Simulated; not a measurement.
# Sr2Ni2O4, PBE: a self-consistent calculation at fixed positions

Program: an electronic-structure code (development build), plane waves with its own PAW datasets. The cell is strained, with displaced atoms. It was generated, and needn't be a real material.

## Input

Lengths are in Å, energies in eV and positions fractional. Keys for the starting density, mixing and convergence are left out.

```yaml
crystal:
  lattice:
    - [3.704609, 0.035966, -0.022223]
    - [1.770138, -8.423732, -0.046307]
    - [0.024296, -0.016843, -4.068716]
  atoms:
    - { symbol: Sr, position: [0.315838, 0.332965, 0.736608] }
    - { symbol: Sr, position: [0.670594, 0.673476, 0.279265] }
    - { symbol: Ni, position: [0.052744, 0.880727, 0.74445], spin: 2, spin_axis: [0.45038, 0.00064, -0.89284] }
    - { symbol: Ni, position: [0.920834, 0.124193, 0.259882], spin: 2, spin_axis: [0.44397, 0.00808, 0.89601] }
    - { symbol: O, position: [0.955916, 0.120461, 0.75063] }
    - { symbol: O, position: [0.079594, 0.897531, 0.239259] }
    - { symbol: O, position: [0.17198, 0.639382, 0.753785] }
    - { symbol: O, position: [0.832154, 0.352546, 0.251502] }
kpoints:
  mp_grid: { grid: [5, 2, 5], shift: [0.0, 0.5, 0.5] }
magnetization:
  noncollinear: true
  spin_orbit: false
scf:
  occupations: { method: methfessel_paxton, width: 0.0204 }
hamiltonian:
  pseudopotentials: { kind: paw }
  xc: pbe
basis:
  ecutwfc: 420
```

## Result

- Free energy: -21041.1433 eV per cell, -2630.1429 eV per atom (its zero depends on the PAW datasets)
- Energy extrapolated to zero smearing: -21041.1432 eV per cell
- Valence electrons: 80
- k-points at the start of the run: 25
- Spin: spinor wavefunctions
- Total spin moment of the cell: about (1.5, 0.0, 0.5) μB

Electrons near each atom are the smooth valence density's integral over a sphere (radii in Å: Sr 1.40, Ni 1.38, O 0.95). The spheres may overlap, only waves up to 11 Å⁻¹ are summed, and the values aren't ionic charges. The spin moments are the program's own, under a smooth weight round each atom that overlaps its neighbours', so an atom can show some of a neighbour's spin and they needn't add up to the total.

| Atom | Electrons | Spin moment (x, y, z), μB |
|---|---|---|
| Sr 1 | 8.07 | 0.00, 0.00, 0.00 |
| Sr 2 | 8.03 | 0.00, 0.00, 0.00 |
| Ni 3 | 17.59 | 0.58, 0.01, 0.20 |
| Ni 4 | 17.83 | 0.69, 0.01, 0.23 |
| O 5 | 5.60 | 0.12, 0.00, 0.04 |
| O 6 | 5.61 | 0.17, 0.00, 0.06 |
| O 7 | 5.57 | 0.02, 0.00, 0.01 |
| O 8 | 5.58 | 0.07, 0.00, 0.03 |

Long-wave Fourier components of the smooth valence density, as its integral over the cell times exp(-iG·r), in electrons:

| h k l | d, Å | Re | Im |
|---|---|---|---|
| 0 1 0 | 8.440 | 18.0 | -0.91 |
| 0 2 0 | 4.220 | -6.37 | -0.08 |
| 0 0 1 | 4.068 | -2.70 | 0.20 |
| 0 1 1 | 3.677 | -11.9 | -0.36 |
| 0 1 -1 | 3.653 | 11.8 | 0.56 |
| 1 0 0 | 3.633 | 35.5 | 0.89 |
| 1 1 0 | 3.603 | 33.8 | 0.19 |
| 1 -1 0 | 3.122 | 15.1 | 1.74 |
| 1 2 0 | 3.066 | 17.2 | -0.75 |
| 0 2 1 | 2.942 | -16.2 | 1.40 |
| 0 2 -1 | 2.917 | 17.5 | 0.28 |
| 0 3 0 | 2.813 | -5.17 | 1.61 |
| 1 0 1 | 2.723 | 21.5 | 0.62 |
| 1 1 1 | 2.716 | -20.9 | -0.71 |

This state isn't known to be the ground state.
